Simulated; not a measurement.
# B2Gd, r2SCAN: a self-consistent calculation at fixed positions

Program: an electronic-structure code (development build), plane waves with its own PAW datasets. The cell is strained, with displaced atoms. It was generated, and needn't be a real material.

## Input

Lengths are in Å, energies in eV and positions fractional. Keys for the starting density, mixing and convergence are left out.

```yaml
crystal:
  lattice:
    - [1.767235, 2.95144, -0.000108]
    - [-1.720597, 2.924514, 0.010959]
    - [-0.013141, 0.007438, 4.025836]
  atoms:
    - { symbol: B, position: [0.357565, 0.297383, 0.519744] }
    - { symbol: B, position: [0.646816, 0.669388, 0.511037] }
    - { symbol: Gd, position: [0.004097, 0.00196, 0.996751] }
kpoints:
  mp_grid: { grid: [6, 6, 5], shift: [0.0, 0.0, 0.5] }
magnetization:
  spin_polarized: false
scf:
  occupations: { method: fermi_dirac }
  lower_state_search: standard
hamiltonian:
  pseudopotentials: { kind: paw }
  xc: r2scan
basis:
  ecutwfc: 500
```

## Result

- Free energy: -9652.3877 eV per cell, -3217.4626 eV per atom (its zero depends on the PAW datasets)
- Energy extrapolated to zero smearing: -9652.3229 eV per cell
- Valence electrons: 24
- k-points at the start of the run: 92
- Spin: not polarised

Electrons near each atom are the smooth valence density's integral over a sphere (radii in Å: B 1.15, Gd 1.40). The spheres may overlap, only waves up to 11 Å⁻¹ are summed, and the values aren't ionic charges.

| Atom | Electrons |
|---|---|
| B 1 | 2.77 |
| B 2 | 2.76 |
| Gd 3 | 15.92 |

Long-wave Fourier components of the smooth valence density, as its integral over the cell times exp(-iG·r), in electrons:

| h k l | d, Å | Re | Im |
|---|---|---|---|
| 0 0 1 | 4.026 | 8.98 | 0.67 |
| 1 0 0 | 3.020 | 8.79 | -0.25 |
| 0 1 0 | 2.978 | 9.40 | -0.25 |
| 1 1 0 | 2.938 | 9.00 | -0.52 |
| 1 0 -1 | 2.420 | 9.54 | -0.29 |
| 1 0 1 | 2.411 | 9.59 | -0.18 |
| 0 1 1 | 2.403 | 9.17 | 0.07 |
| 0 1 -1 | 2.386 | 8.97 | -0.14 |
| 1 1 1 | 2.377 | 9.10 | -0.16 |
| 1 1 -1 | 2.369 | 9.11 | -0.31 |
| 0 0 2 | 2.013 | 7.37 | 0.10 |
| 1 -1 0 | 1.744 | 5.47 | -0.11 |
| 2 1 0 | 1.719 | 5.33 | -0.29 |
| 1 2 0 | 1.696 | 5.04 | -0.21 |

This state isn't known to be the ground state.
